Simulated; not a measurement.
# NaO2Rh, PBE: a self-consistent calculation at fixed positions

Program: an electronic-structure code (development build), plane waves with its own PAW datasets. The cell is strained, with displaced atoms. It was generated, and needn't be a real material.

## Input

Lengths are in Å, energies in eV and positions fractional. Keys for the starting density, mixing and convergence are left out.

```yaml
crystal:
  lattice:
    - [3.147198, 0.022366, -0.014424]
    - [-1.55423, 2.706831, 0.005595]
    - [-0.037018, -1.815125, 5.2403]
  atoms:
    - { symbol: Na, position: [0.005296, 0.005912, 0.996967] }
    - { symbol: O, position: [0.2414, 0.473252, 0.70209] }
    - { symbol: O, position: [0.773774, 0.536222, 0.293871] }
    - { symbol: Rh, position: [0.496773, 0.008129, 0.492853] }
kpoints:
  mp_grid: { grid: [7, 7, 4], shift: [0.5, 0.0, 0.5] }
magnetization:
  spin_polarized: false
scf:
  occupations: { method: fermi_dirac }
  lower_state_search: "off"
hamiltonian:
  pseudopotentials: { kind: paw }
  xc: pbe
basis:
  ecutwfc: 420
```

## Result

- Free energy: -9023.6799 eV per cell, -2255.9200 eV per atom (its zero depends on the PAW datasets)
- Energy extrapolated to zero smearing: -9023.6796 eV per cell
- Valence electrons: 38
- k-points at the start of the run: 98
- Spin: not polarised

Electrons near each atom are the smooth valence density's integral over a sphere (radii in Å: Na 1.40, O 0.95, Rh 1.40). The spheres may overlap, only waves up to 11 Å⁻¹ are summed, and the values aren't ionic charges.

| Atom | Electrons |
|---|---|
| Na 1 | 8.48 |
| O 2 | 5.63 |
| O 3 | 5.65 |
| Rh 4 | 16.44 |

Long-wave Fourier components of the smooth valence density, as the integral over the cell of the density times exp(-iG·r), in electrons:

| h k l | d, Å | Re | Im |
|---|---|---|---|
| 0 0 1 | 5.239 | -9.49 | -0.52 |
| 1 0 0 | 2.696 | -2.51 | -0.45 |
| 0 1 -1 | 2.679 | -2.52 | 0.53 |
| 1 -1 0 | 2.671 | -2.46 | -0.66 |
| 0 0 2 | 2.619 | 8.77 | 0.91 |
| 1 0 -1 | 2.594 | 7.71 | -0.08 |
| 0 1 0 | 2.568 | 7.65 | -0.47 |
| 1 -1 1 | 2.553 | 7.56 | 1.25 |
| 1 0 1 | 2.239 | 20.0 | 0.21 |
| 1 -1 -1 | 2.237 | 20.0 | -0.08 |
| 0 1 -2 | 2.236 | 19.9 | -1.89 |
| 1 0 -2 | 2.074 | 1.16 | -0.10 |
| 0 1 1 | 2.055 | 1.26 | -0.10 |
| 1 -1 2 | 2.044 | 1.34 | -0.87 |

This state isn't known to be the ground state.
